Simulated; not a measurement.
# Ba2YMoO6, PBE: a self-consistent calculation at fixed positions

Program: an electronic-structure code (development build), plane waves with its own PAW datasets. The cell is a known structure type with other elements put in, then strained and with its atoms displaced. It was generated, and needn't be a real material.

## Input

Lengths are in Å, energies in eV and positions fractional. Keys for the starting density, mixing and convergence are left out.

```yaml
crystal:
  lattice:
    - [0.052929, 4.157061, 4.079071]
    - [4.16524, 0.088596, 4.043404]
    - [4.276581, 4.232735, -0.022745]
  atoms:
    - { symbol: Ba, position: [0.251336, 0.234508, 0.226514] }
    - { symbol: Ba, position: [0.713177, 0.763913, 0.785848] }
    - { symbol: "Y", position: [0.021324, 0.020695, 0.971824] }
    - { symbol: Mo, position: [0.485267, 0.541693, 0.494064] }
    - { symbol: O, position: [0.74069, 0.258365, 0.296854] }
    - { symbol: O, position: [0.230488, 0.719664, 0.296239] }
    - { symbol: O, position: [0.2832, 0.702349, 0.736449] }
    - { symbol: O, position: [0.757031, 0.252142, 0.725842] }
    - { symbol: O, position: [0.309898, 0.278271, 0.733517] }
    - { symbol: O, position: [0.732654, 0.713198, 0.256331] }
kpoints:
  mp_grid: { grid: [4, 4, 4], shift: [0.0, 0.0, 0.0] }
magnetization:
  spin_polarized: false
scf:
  occupations: { method: fermi_dirac }
  lower_state_search: "off"
hamiltonian:
  pseudopotentials: { kind: paw }
  xc: pbe
basis:
  ecutwfc: 420
```

## Result

- Free energy: -24118.4103 eV per cell, -2411.8410 eV per atom (its zero depends on the PAW datasets)
- Energy extrapolated to zero smearing: -24118.3424 eV per cell
- Valence electrons: 81
- k-points at the start of the run: 36
- Spin: not polarised

Electrons near each atom are the smooth valence density's integral over a sphere (radii in Å: Ba 1.40, Y 1.40, Mo 1.40, O 0.95). The spheres may overlap, only waves up to 11 Å⁻¹ are summed, and the values aren't ionic charges.

| Atom | Electrons |
|---|---|
| Ba 1 | 7.43 |
| Ba 2 | 7.42 |
| Y 3 | 9.16 |
| Mo 4 | 14.78 |
| O 5 | 5.69 |
| O 6 | 5.74 |
| O 7 | 5.89 |
| O 8 | 5.71 |
| O 9 | 5.85 |
| O 10 | 5.86 |

Long-wave Fourier components of the smooth valence density, as the integral over the cell of the density times exp(-iG·r), in electrons:

| h k l | d, Å | Re | Im |
|---|---|---|---|
| 0 0 1 | 4.857 | -5.80 | 1.20 |
| 1 1 1 | 4.822 | -11.6 | 0.88 |
| 1 0 0 | 4.744 | -7.37 | -1.57 |
| 0 1 0 | 4.689 | -6.49 | 1.13 |
| 0 1 1 | 4.192 | 17.2 | -0.86 |
| 1 0 1 | 4.148 | 16.1 | -1.84 |
| 1 1 0 | 4.072 | 17.1 | -1.89 |
| 1 1 2 | 3.008 | 10.9 | 1.08 |
| 1 0 -1 | 2.942 | 10.2 | 1.83 |
| 2 1 1 | 2.911 | 11.5 | -0.69 |
| 0 1 -1 | 2.901 | 10.0 | -2.72 |
| 1 2 1 | 2.900 | 11.1 | -2.30 |
| 1 -1 0 | 2.892 | 9.69 | 3.89 |
| 0 1 2 | 2.556 | -2.11 | 2.24 |

This state isn't known to be the ground state.
